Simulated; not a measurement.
# As3Ge3TaS2, a composed functional: a self-consistent calculation at fixed positions

Program: an electronic-structure code (development build), plane waves with its own PAW datasets. The cell is a stack of two films. It was generated, and needn't be a real material.

## Input

Lengths are in Å, energies in eV and positions fractional. Keys for the starting density, mixing and convergence are left out.

```yaml
crystal:
  lattice:
    - [3.524776, 0.055747, -0.028231]
    - [1.812561, 3.155567, 0.007041]
    - [-0.131619, 0.109595, 16.779636]
  atoms:
    - { symbol: As, position: [0.094734, 0.161733, 0.05994] }
    - { symbol: As, position: [0.883721, 0.702389, 0.283947] }
    - { symbol: As, position: [0.559112, 0.291853, 0.495849] }
    - { symbol: Ge, position: [0.415542, 0.570906, 0.162254] }
    - { symbol: Ge, position: [0.126094, 0.127673, 0.378019] }
    - { symbol: Ge, position: [0.855007, 0.699586, 0.586522] }
    - { symbol: Ta, position: [0.852715, 0.238134, 0.823334] }
    - { symbol: S, position: [0.513634, 0.938426, 0.893148] }
    - { symbol: S, position: [0.225206, 0.570317, 0.734829] }
kpoints:
  mp_grid: { grid: [6, 6, 1], shift: [0.0, 0.0, 0.0] }
magnetization:
  spin_polarized: false
scf:
  occupations: { method: fermi_dirac, width: 0.023 }
  lower_state_search: "off"
hamiltonian:
  pseudopotentials: { kind: paw }
  xc: { exchange: r2scan, correlation: pbesol }
basis:
  ecutwfc: 500
```

## Result

- Free energy: -39309.1364 eV per cell, -4367.6818 eV per atom (its zero depends on the PAW datasets)
- Energy extrapolated to zero smearing: -39309.1319 eV per cell
- Valence electrons: 112
- k-points at the start of the run: 20
- Spin: not polarised

Electrons near each atom are the smooth valence density's integral over a sphere (radii in Å: As 1.40, Ge 1.40, Ta 1.40, S 1.32). The spheres may overlap, only waves up to 11 Å⁻¹ are summed, and the values aren't ionic charges.

| Atom | Electrons |
|---|---|
| As 1 | 13.83 |
| As 2 | 14.10 |
| As 3 | 14.17 |
| Ge 4 | 12.77 |
| Ge 5 | 12.89 |
| Ge 6 | 12.82 |
| Ta 7 | 11.35 |
| S 8 | 5.74 |
| S 9 | 5.51 |

Long-wave Fourier components of the smooth valence density, as its integral over the cell times exp(-iG·r), in electrons:

| h k l | d, Å | Re | Im |
|---|---|---|---|
| 0 0 1 | 16.777 | -9.01 | -13.6 |
| 0 0 2 | 8.388 | 1.09 | 0.20 |
| 0 0 3 | 5.592 | -13.8 | -2.52 |
| 0 0 4 | 4.194 | -5.92 | -24.4 |
| 0 0 5 | 3.355 | -1.54 | 0.59 |
| 0 1 0 | 3.126 | -4.81 | -6.88 |
| 1 1 0 | 3.112 | 0.97 | -4.16 |
| 0 1 1 | 3.081 | 8.01 | -1.39 |
| 0 1 -1 | 3.066 | -0.36 | -5.00 |
| 1 1 -1 | 3.064 | 14.0 | -16.4 |
| 1 1 1 | 3.056 | 3.91 | -16.7 |
| 1 0 0 | 3.028 | 12.5 | 3.50 |
| 1 0 -1 | 2.991 | 11.4 | -9.25 |
| 1 0 1 | 2.969 | -9.57 | -14.1 |

This state isn't known to be the ground state.
